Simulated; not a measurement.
# TeIAs, PBE with spin-orbit coupling: a self-consistent calculation at fixed positions

Program: an electronic-structure code (development build), plane waves with its own PAW datasets. The cell is a known structure type with other elements put in, then strained and with its atoms displaced. It was generated, and needn't be a real material.

## Input

Lengths are in Å, energies in eV and positions fractional. Keys for the starting density, mixing and convergence are left out.

```yaml
crystal:
  lattice:
    - [4.153924, 0.01973, 0.00029]
    - [-2.059875, 3.651847, 0.000253]
    - [0.000456, 0.000723, 6.572586]
  atoms:
    - { symbol: Te, position: [0.728431, 0.384322, 0.384748] }
    - { symbol: I, position: [0.350599, 0.737779, 0.739867] }
    - { symbol: As, position: [0.098558, 0.012577, 0.00203] }
kpoints:
  mp_grid: { grid: [5, 5, 3], shift: [0.0, 0.5, 0.0] }
magnetization:
  noncollinear: true
  spin_orbit: true
scf:
  occupations: { method: fermi_dirac }
hamiltonian:
  pseudopotentials: { kind: paw_fr }
  xc: pbe
basis:
  ecutwfc: 420
```

## Result

- Free energy: -19353.4081 eV per cell, -6451.1360 eV per atom (its zero depends on the PAW datasets)
- Energy extrapolated to zero smearing: -19353.3870 eV per cell
- Valence electrons: 48
- k-points at the start of the run: 38
- Spin: spinor wavefunctions, with every site's spin moment under 0.01 μB

Electrons near each atom are the smooth valence density's integral over a sphere (radii in Å: Te 1.40, I 1.40, As 1.40). The spheres may overlap, only waves up to 11 Å⁻¹ are summed, and the values aren't ionic charges.

| Atom | Electrons |
|---|---|
| Te 1 | 13.88 |
| I 2 | 15.02 |
| As 3 | 13.66 |

Long-wave Fourier components of the smooth valence density, as its integral over the cell times exp(-iG·r), in electrons:

| h k l | d, Å | Re | Im |
|---|---|---|---|
| 0 0 1 | 6.573 | 2.07 | 5.34 |
| 0 1 0 | 3.662 | 2.09 | 3.51 |
| 1 0 0 | 3.628 | 0.72 | -5.06 |
| 1 -1 0 | 3.599 | -5.22 | -7.08 |
| 0 0 2 | 3.286 | 1.01 | 8.40 |
| 0 1 1 | 3.199 | 0.99 | 7.36 |
| 0 1 -1 | 3.198 | 30.8 | -0.52 |
| 1 0 1 | 3.176 | 24.6 | -18.2 |
| 1 0 -1 | 3.176 | -5.06 | -7.28 |
| 1 -1 1 | 3.156 | 1.15 | -4.12 |
| 1 -1 -1 | 3.156 | 25.6 | 4.78 |
| 0 1 2 | 2.446 | 14.5 | -15.3 |
| 0 1 -2 | 2.446 | 2.34 | -3.72 |
| 1 0 2 | 2.436 | 3.17 | 2.06 |

This state isn't known to be the ground state.
